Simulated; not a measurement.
# Ga9Ru3Tm3, PBE: a self-consistent calculation at fixed positions

Program: an electronic-structure code (development build), plane waves with its own PAW datasets. The cell is strained, with displaced atoms. It was generated, and needn't be a real material.

## Input

Lengths are in Å, energies in eV and positions fractional. Keys for the starting density, mixing and convergence are left out.

```yaml
crystal:
  lattice:
    - [6.515602, -0.054299, 0.054127]
    - [-0.054299, 6.353975, 0.00573]
    - [0.054127, 0.00573, 6.540402]
  atoms:
    - { symbol: Ga, position: [0.509321, 0.498153, 0.525869] }
    - { symbol: Ga, position: [0.243177, 0.219624, 0.254691] }
    - { symbol: Ga, position: [0.784207, 0.219109, 0.219786] }
    - { symbol: Ga, position: [0.811319, 0.774914, 0.252487] }
    - { symbol: Ga, position: [0.224315, 0.803397, 0.217232] }
    - { symbol: Ga, position: [0.195596, 0.792461, 0.798699] }
    - { symbol: Ga, position: [0.811236, 0.796167, 0.784441] }
    - { symbol: Ga, position: [0.784566, 0.236493, 0.795714] }
    - { symbol: Ga, position: [0.210591, 0.210779, 0.793512] }
    - { symbol: Ru, position: [0.520257, 0.99601, 0.005325] }
    - { symbol: Ru, position: [0.033826, 0.458369, 0.008592] }
    - { symbol: Ru, position: [0.996266, 0.954511, 0.508002] }
    - { symbol: Tm, position: [0.000192, 0.488339, 0.525898] }
    - { symbol: Tm, position: [0.51396, 0.989379, 0.509044] }
    - { symbol: Tm, position: [0.516497, 0.503281, 0.025087] }
kpoints:
  mp_grid: { grid: [3, 3, 3], shift: [0.0, 0.5, 0.0] }
magnetization:
  spin_polarized: false
scf:
  occupations: { method: fermi_dirac }
  lower_state_search: "off"
hamiltonian:
  pseudopotentials: { kind: paw }
  xc: pbe
basis:
  ecutwfc: 420
```

## Result

- Free energy: -90423.3579 eV per cell, -6028.2239 eV per atom (its zero depends on the PAW datasets)
- Energy extrapolated to zero smearing: -90422.7481 eV per cell
- Valence electrons: 234
- k-points at the start of the run: 14
- Spin: not polarised

Electrons near each atom are the smooth valence density's integral over a sphere (radii in Å: Ga 1.40, Ru 1.40, Tm 1.40). The spheres may overlap, only waves up to 11 Å⁻¹ are summed, and the values aren't ionic charges.

| Atom | Electrons |
|---|---|
| Ga 1 | 11.86 |
| Ga 2 | 12.08 |
| Ga 3 | 12.08 |
| Ga 4 | 12.19 |
| Ga 5 | 12.15 |
| Ga 6 | 12.21 |
| Ga 7 | 12.26 |
| Ga 8 | 12.19 |
| Ga 9 | 12.17 |
| Ru 10 | 15.07 |
| Ru 11 | 15.19 |
| Ru 12 | 15.31 |
| Tm 13 | 21.00 |
| Tm 14 | 20.93 |
| Tm 15 | 20.92 |

Long-wave Fourier components of the smooth valence density, as its integral over the cell times exp(-iG·r), in electrons:

| h k l | d, Å | Re | Im |
|---|---|---|---|
| 0 0 1 | 6.540 | -1.41 | 1.39 |
| 1 0 0 | 6.514 | 4.89 | 2.73 |
| 0 1 0 | 6.353 | 2.20 | -0.06 |
| 1 0 1 | 4.654 | -17.9 | 4.92 |
| 1 -1 0 | 4.587 | -15.5 | -2.42 |
| 1 0 -1 | 4.577 | -15.8 | -9.88 |
| 0 1 1 | 4.561 | -16.7 | -6.35 |
| 0 1 -1 | 4.552 | -16.5 | -6.26 |
| 1 1 0 | 4.510 | -16.3 | 2.70 |
| 1 -1 1 | 3.774 | 4.07 | 0.94 |
| 1 -1 -1 | 3.737 | 6.10 | 7.20 |
| 1 1 1 | 3.736 | 14.2 | -5.90 |
| 1 1 -1 | 3.691 | 14.8 | -2.56 |
| 0 0 2 | 3.270 | 18.9 | -5.11 |

This state isn't known to be the ground state.
